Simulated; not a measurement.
# K2Cu2F6, PBE: a self-consistent calculation at fixed positions

Program: an electronic-structure code (development build), plane waves with its own PAW datasets. The cell is strained, with displaced atoms. It was generated, and needn't be a real material.

## Input

Lengths are in Å, energies in eV and positions fractional. Keys for the starting density, mixing and convergence are left out.

```yaml
crystal:
  lattice:
    - [-2.90039, 3.079127, 3.803841]
    - [3.074612, -2.960024, 3.844975]
    - [2.817257, 2.876891, -3.714956]
  atoms:
    - { symbol: K, position: [0.201695, 0.204955, 0.992599] }
    - { symbol: K, position: [0.784786, 0.766608, 0.003395] }
    - { symbol: Cu, position: [0.47568, 0.987378, 0.475786] }
    - { symbol: Cu, position: [0.021297, 0.520813, 0.551431] }
    - { symbol: F, position: [0.728063, 0.212656, 0.466941] }
    - { symbol: F, position: [0.235175, 0.678955, 0.480954] }
    - { symbol: F, position: [0.729276, 0.276197, 0.951615] }
    - { symbol: F, position: [0.221062, 0.25566, 0.548201] }
    - { symbol: F, position: [0.260547, 0.785131, 0.071071] }
    - { symbol: F, position: [0.709851, 0.648724, 0.454732] }
kpoints:
  mp_grid: { grid: [4, 4, 4], shift: [0.5, 0.5, 0.5] }
magnetization:
  spin_polarized: false
scf:
  occupations: { method: fermi_dirac }
  lower_state_search: "off"
hamiltonian:
  pseudopotentials: { kind: paw }
  xc: pbe
basis:
  ecutwfc: 420
```

## Result

- Free energy: -21178.4471 eV per cell, -2117.8447 eV per atom (its zero depends on the PAW datasets)
- Energy extrapolated to zero smearing: -21178.3964 eV per cell
- Valence electrons: 98
- k-points at the start of the run: 32
- Spin: not polarised

Electrons near each atom are the smooth valence density's integral over a sphere (radii in Å: K 1.40, Cu 1.40, F 0.96). The spheres may overlap, only waves up to 11 Å⁻¹ are summed, and the values aren't ionic charges.

| Atom | Electrons |
|---|---|
| K 1 | 7.84 |
| K 2 | 7.88 |
| Cu 3 | 19.44 |
| Cu 4 | 19.27 |
| F 5 | 6.71 |
| F 6 | 6.78 |
| F 7 | 6.67 |
| F 8 | 6.68 |
| F 9 | 6.82 |
| F 10 | 6.68 |

Long-wave Fourier components of the smooth valence density, as the integral over the cell of the density times exp(-iG·r), in electrons:

| h k l | d, Å | Re | Im |
|---|---|---|---|
| 1 0 0 | 4.769 | 1.56 | -4.68 |
| 0 1 0 | 4.769 | -2.31 | 1.85 |
| 0 1 -1 | 4.625 | -0.06 | 5.50 |
| 1 0 -1 | 4.563 | 3.32 | -3.32 |
| 1 -1 0 | 4.247 | -31.8 | -2.78 |
| 0 0 1 | 4.125 | -31.0 | 0.09 |
| 1 1 -1 | 3.820 | 31.1 | 2.44 |
| 1 -1 1 | 2.976 | 27.6 | -2.91 |
| 1 -1 -1 | 2.943 | 28.7 | -3.70 |
| 1 1 0 | 2.881 | -24.7 | -2.65 |
| 0 2 -1 | 2.855 | -29.6 | 11.5 |
| 2 0 -1 | 2.826 | -26.7 | 0.23 |
| 1 1 -2 | 2.731 | -25.2 | -9.10 |
| 2 -1 0 | 2.541 | 8.10 | 5.42 |

This state isn't known to be the ground state.
